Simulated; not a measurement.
# Sn4Ni4Y4, r2SCAN: a self-consistent calculation at fixed positions

Program: an electronic-structure code (development build), plane waves with its own PAW datasets. The cell matches entry 1523634 of the Crystallography Open Database, at 1.035 times its volume per atom.

## Input

Lengths are in Å, energies in eV and positions fractional. Keys for the starting density, mixing and convergence are left out.

```yaml
crystal:
  lattice:
    - [7.207665, 0.0, 0.0]
    - [0.0, 4.489872, 0.0]
    - [0.0, 0.0, 7.761946]
  atoms:
    - { symbol: Sn, position: [0.3068, 0.25, 0.4128] }
    - { symbol: Sn, position: [0.1932, 0.75, 0.9128] }
    - { symbol: Sn, position: [0.8068, 0.25, 0.0872] }
    - { symbol: Sn, position: [0.6932, 0.75, 0.5872] }
    - { symbol: Ni, position: [0.1985, 0.25, 0.0843] }
    - { symbol: Ni, position: [0.3015, 0.75, 0.5843] }
    - { symbol: Ni, position: [0.6985, 0.25, 0.4157] }
    - { symbol: Ni, position: [0.8015, 0.75, 0.9157] }
    - { symbol: "Y", position: [0.9894, 0.25, 0.7039] }
    - { symbol: "Y", position: [0.5106, 0.75, 0.2039] }
    - { symbol: "Y", position: [0.4894, 0.25, 0.7961] }
    - { symbol: "Y", position: [0.0106, 0.75, 0.2961] }
kpoints:
  mp_grid: { grid: [3, 4, 3], shift: [0.5, 0.5, 0.5] }
magnetization:
  spin_polarized: false
scf:
  occupations: { method: fermi_dirac }
  lower_state_search: "off"
hamiltonian:
  pseudopotentials: { kind: paw }
  xc: r2scan
basis:
  ecutwfc: 500
```

## Result

- Free energy: -62983.2309 eV per cell, -5248.6026 eV per atom (its zero depends on the PAW datasets)
- Energy extrapolated to zero smearing: -62983.1328 eV per cell
- Valence electrons: 172
- k-points at the start of the run: 8
- Spin: not polarised

Electrons near each atom are the smooth valence density's integral over a sphere (radii in Å: Sn 1.40, Ni 1.38, Y 1.40). The spheres may overlap, only waves up to 11 Å⁻¹ are summed, and the values aren't ionic charges.

| Atom | Electrons |
|---|---|
| Sn 1 | 12.48 |
| Sn 2 | 12.48 |
| Sn 3 | 12.48 |
| Sn 4 | 12.48 |
| Ni 5 | 17.60 |
| Ni 6 | 17.60 |
| Ni 7 | 17.60 |
| Ni 8 | 17.60 |
| Y 9 | 8.83 |
| Y 10 | 8.83 |
| Y 11 | 8.83 |
| Y 12 | 8.83 |

Long-wave Fourier components of the smooth valence density, as its integral over the cell times exp(-iG·r), in electrons:

| h k l | d, Å | Re | Im |
|---|---|---|---|
| 1 0 1 | 5.282 | 22.3 | 0.00 |
| 1 0 -1 | 5.282 | 22.3 | 0.00 |
| 0 1 1 | 3.886 | -25.6 | 0.00 |
| 0 1 -1 | 3.886 | 25.6 | 0.00 |
| 0 0 2 | 3.881 | 25.3 | 0.00 |
| 2 0 0 | 3.604 | -50.9 | 0.00 |
| 1 1 1 | 3.421 | -18.8 | 0.00 |
| 1 1 -1 | 3.421 | -18.8 | 0.00 |
| 1 -1 1 | 3.421 | 18.8 | 0.00 |
| 1 -1 -1 | 3.421 | 18.8 | 0.00 |
| 1 0 2 | 3.417 | -16.7 | 0.00 |
| 1 0 -2 | 3.417 | 16.7 | 0.00 |
| 2 0 1 | 3.269 | -8.23 | 0.00 |
| 2 0 -1 | 3.269 | 8.23 | 0.00 |

This state isn't known to be the ground state.
